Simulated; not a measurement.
# Cu4S4, PBE: a self-consistent calculation at fixed positions

Program: an electronic-structure code (development build), plane waves with its own PAW datasets. The cell is a known structure type with other elements put in, at an estimated volume. It was generated, and needn't be a real material.

## Input

Lengths are in Å, energies in eV and positions fractional. Keys for the starting density, mixing and convergence are left out.

```yaml
crystal:
  lattice:
    - [10.26905226, 0.0, 0.0]
    - [0.0, 3.67399796, 0.0]
    - [0.0, 0.0, 3.8481733]
  atoms:
    - { symbol: Cu, position: [0.122, 0.25, 0.0981] }
    - { symbol: Cu, position: [0.378, 0.75, 0.5981] }
    - { symbol: Cu, position: [0.622, 0.25, 0.4019] }
    - { symbol: Cu, position: [0.878, 0.75, 0.9019] }
    - { symbol: S, position: [0.8507, 0.25, 0.479] }
    - { symbol: S, position: [0.6493, 0.75, 0.979] }
    - { symbol: S, position: [0.3507, 0.25, 0.021] }
    - { symbol: S, position: [0.1493, 0.75, 0.521] }
kpoints:
  mp_grid: { grid: [2, 5, 5], shift: [0.5, 0.5, 0.5] }
magnetization:
  spin_polarized: false
scf:
  occupations: { method: fermi_dirac }
hamiltonian:
  pseudopotentials: { kind: paw }
  xc: pbe
basis:
  ecutwfc: 420
```

## Result

- Free energy: -30106.9516 eV per cell, -3763.3690 eV per atom (its zero depends on the PAW datasets)
- Energy extrapolated to zero smearing: -30106.8095 eV per cell
- Valence electrons: 100
- k-points at the start of the run: 9
- Spin: not polarised

Electrons near each atom are the smooth valence density's integral over a sphere (radii in Å: Cu 1.40, S 1.32). The spheres may overlap, only waves up to 11 Å⁻¹ are summed, and the values aren't ionic charges.

| Atom | Electrons |
|---|---|
| Cu 1 | 18.24 |
| Cu 2 | 18.24 |
| Cu 3 | 18.24 |
| Cu 4 | 18.24 |
| S 5 | 5.16 |
| S 6 | 5.16 |
| S 7 | 5.16 |
| S 8 | 5.16 |

Long-wave Fourier components of the smooth valence density, as its integral over the cell times exp(-iG·r), in electrons:

| h k l | d, Å | Re | Im |
|---|---|---|---|
| 2 0 0 | 5.135 | -2.95 | 0.00 |
| 1 0 1 | 3.603 | 28.6 | 0.00 |
| 1 0 -1 | 3.603 | 28.6 | 0.00 |
| 2 0 1 | 3.079 | -32.6 | 0.00 |
| 2 0 -1 | 3.079 | 32.6 | 0.00 |
| 2 1 0 | 2.988 | -48.1 | 0.00 |
| 2 -1 0 | 2.988 | 48.1 | 0.00 |
| 0 1 1 | 2.657 | -32.7 | 0.00 |
| 0 1 -1 | 2.657 | 32.7 | 0.00 |
| 1 1 1 | 2.573 | -36.3 | 0.00 |
| 1 1 -1 | 2.573 | -36.3 | 0.00 |
| 1 -1 1 | 2.573 | 36.3 | 0.00 |
| 1 -1 -1 | 2.573 | 36.3 | 0.00 |
| 4 0 0 | 2.567 | -59.7 | 0.00 |

This state isn't known to be the ground state.
